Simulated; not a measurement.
# Rh4Si4Nb4, PBEsol: a self-consistent calculation at fixed positions

Program: an electronic-structure code (development build), plane waves with its own PAW datasets. The cell matches entry 1522283 of the Crystallography Open Database, at 1.033 times its volume per atom.

## Input

Lengths are in Å, energies in eV and positions fractional. Keys for the starting density, mixing and convergence are left out.

```yaml
crystal:
  lattice:
    - [6.444461, 0.0, 0.0]
    - [0.0, 3.78319, 0.0]
    - [0.0, 0.0, 7.3612]
  atoms:
    - { symbol: Rh, position: [0.1456, 0.25, 0.5617] }
    - { symbol: Rh, position: [0.3544, 0.75, 0.0617] }
    - { symbol: Rh, position: [0.6456, 0.25, 0.9383] }
    - { symbol: Rh, position: [0.8544, 0.75, 0.4383] }
    - { symbol: Si, position: [0.7693, 0.25, 0.6284] }
    - { symbol: Si, position: [0.7307, 0.75, 0.1284] }
    - { symbol: Si, position: [0.2693, 0.25, 0.8716] }
    - { symbol: Si, position: [0.2307, 0.75, 0.3716] }
    - { symbol: Nb, position: [0.0257, 0.25, 0.1735] }
    - { symbol: Nb, position: [0.4743, 0.75, 0.6735] }
    - { symbol: Nb, position: [0.5257, 0.25, 0.3265] }
    - { symbol: Nb, position: [0.9743, 0.75, 0.8265] }
kpoints:
  mp_grid: { grid: [3, 5, 3], shift: [0.0, 0.0, 0.0] }
magnetization:
  spin_polarized: false
scf:
  occupations: { method: fermi_dirac, width: 0.075 }
  lower_state_search: "off"
hamiltonian:
  pseudopotentials: { kind: paw }
  xc: pbesol
basis:
  ecutwfc: 420
```

## Result

- Free energy: -45833.8339 eV per cell, -3819.4862 eV per atom (its zero depends on the PAW datasets)
- Energy extrapolated to zero smearing: -45833.7975 eV per cell
- Valence electrons: 136
- k-points at the start of the run: 12
- Spin: not polarised

Electrons near each atom are the smooth valence density's integral over a sphere (radii in Å: Rh 1.40, Si 1.40, Nb 1.40). The spheres may overlap, only waves up to 11 Å⁻¹ are summed, and the values aren't ionic charges.

| Atom | Electrons |
|---|---|
| Rh 1 | 16.62 |
| Rh 2 | 16.62 |
| Rh 3 | 16.62 |
| Rh 4 | 16.62 |
| Si 5 | 4.00 |
| Si 6 | 4.00 |
| Si 7 | 4.00 |
| Si 8 | 4.00 |
| Nb 9 | 11.29 |
| Nb 10 | 11.29 |
| Nb 11 | 11.29 |
| Nb 12 | 11.29 |

Long-wave Fourier components of the smooth valence density, as its integral over the cell times exp(-iG·r), in electrons:

| h k l | d, Å | Re | Im |
|---|---|---|---|
| 1 0 1 | 4.849 | -14.6 | 0.00 |
| 1 0 -1 | 4.849 | -14.6 | 0.00 |
| 0 0 2 | 3.681 | 16.3 | 0.00 |
| 0 1 1 | 3.365 | -5.05 | 0.00 |
| 0 1 -1 | 3.365 | 5.05 | 0.00 |
| 2 0 0 | 3.222 | 10.9 | 0.00 |
| 1 0 2 | 3.196 | -23.7 | 0.00 |
| 1 0 -2 | 3.196 | 23.7 | 0.00 |
| 1 1 1 | 2.983 | 26.3 | 0.00 |
| 1 1 -1 | 2.983 | 26.3 | 0.00 |
| 1 -1 1 | 2.983 | -26.3 | 0.00 |
| 1 -1 -1 | 2.983 | -26.3 | 0.00 |
| 2 0 1 | 2.952 | 7.28 | 0.00 |
| 2 0 -1 | 2.952 | -7.28 | 0.00 |

This state isn't known to be the ground state.
